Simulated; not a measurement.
# LaCuGa3, r2SCAN: a self-consistent calculation at fixed positions

Program: an electronic-structure code (development build), plane waves with its own PAW datasets. The cell matches entry 4344611 of the Crystallography Open Database, at 1.046 times its volume per atom.

## Input

Lengths are in Å, energies in eV and positions fractional. Keys for the starting density, mixing and convergence are left out.

```yaml
crystal:
  lattice:
    - [0.0, 4.347674, 0.0]
    - [4.347674, 0.0, 0.0]
    - [2.173837, 2.173837, -5.302118]
  atoms:
    - { symbol: La, position: [0.1336, 0.1336, 0.7328] }
    - { symbol: Cu, position: [0.5204, 0.5204, 0.9592] }
    - { symbol: Ga, position: [0.8827, 0.3827, 0.2346] }
    - { symbol: Ga, position: [0.3827, 0.8827, 0.2346] }
    - { symbol: Ga, position: [0.7515, 0.7515, 0.497] }
kpoints:
  mp_grid: { grid: [5, 5, 4], shift: [0.5, 0.5, 0.5] }
magnetization:
  spin_polarized: false
scf:
  occupations: { method: fermi_dirac }
  lower_state_search: "off"
hamiltonian:
  pseudopotentials: { kind: paw }
  xc: r2scan
basis:
  ecutwfc: 500
```

## Result

- Free energy: -24269.5284 eV per cell, -4853.9057 eV per atom (its zero depends on the PAW datasets)
- Energy extrapolated to zero smearing: -24269.4958 eV per cell
- Valence electrons: 69
- k-points at the start of the run: 30
- Spin: not polarised

Electrons near each atom are the smooth valence density's integral over a sphere (radii in Å: La 1.40, Cu 1.40, Ga 1.40). The spheres may overlap, only waves up to 11 Å⁻¹ are summed, and the values aren't ionic charges.

| Atom | Electrons |
|---|---|
| La 1 | 8.18 |
| Cu 2 | 18.61 |
| Ga 3 | 12.06 |
| Ga 4 | 12.06 |
| Ga 5 | 12.26 |

Long-wave Fourier components of the smooth valence density, as its integral over the cell times exp(-iG·r), in electrons:

| h k l | d, Å | Re | Im |
|---|---|---|---|
| 0 0 1 | 5.302 | 6.79 | -10.8 |
| 0 1 0 | 4.023 | -12.1 | 8.13 |
| 0 1 1 | 4.023 | -12.1 | -8.13 |
| 1 0 0 | 4.023 | -12.1 | 8.13 |
| 1 0 1 | 4.023 | -12.1 | -8.13 |
| 1 1 1 | 3.074 | 9.53 | 0.00 |
| 1 -1 0 | 3.074 | 9.54 | 0.00 |
| 0 1 2 | 2.743 | -15.9 | 5.35 |
| 0 1 -1 | 2.743 | -15.9 | -5.36 |
| 1 0 2 | 2.743 | -15.9 | 5.35 |
| 1 0 -1 | 2.743 | -15.9 | -5.36 |
| 1 1 0 | 2.659 | 2.80 | -23.3 |
| 1 1 2 | 2.659 | 2.80 | 23.3 |
| 1 -1 1 | 2.659 | 2.81 | 23.3 |

This state isn't known to be the ground state.
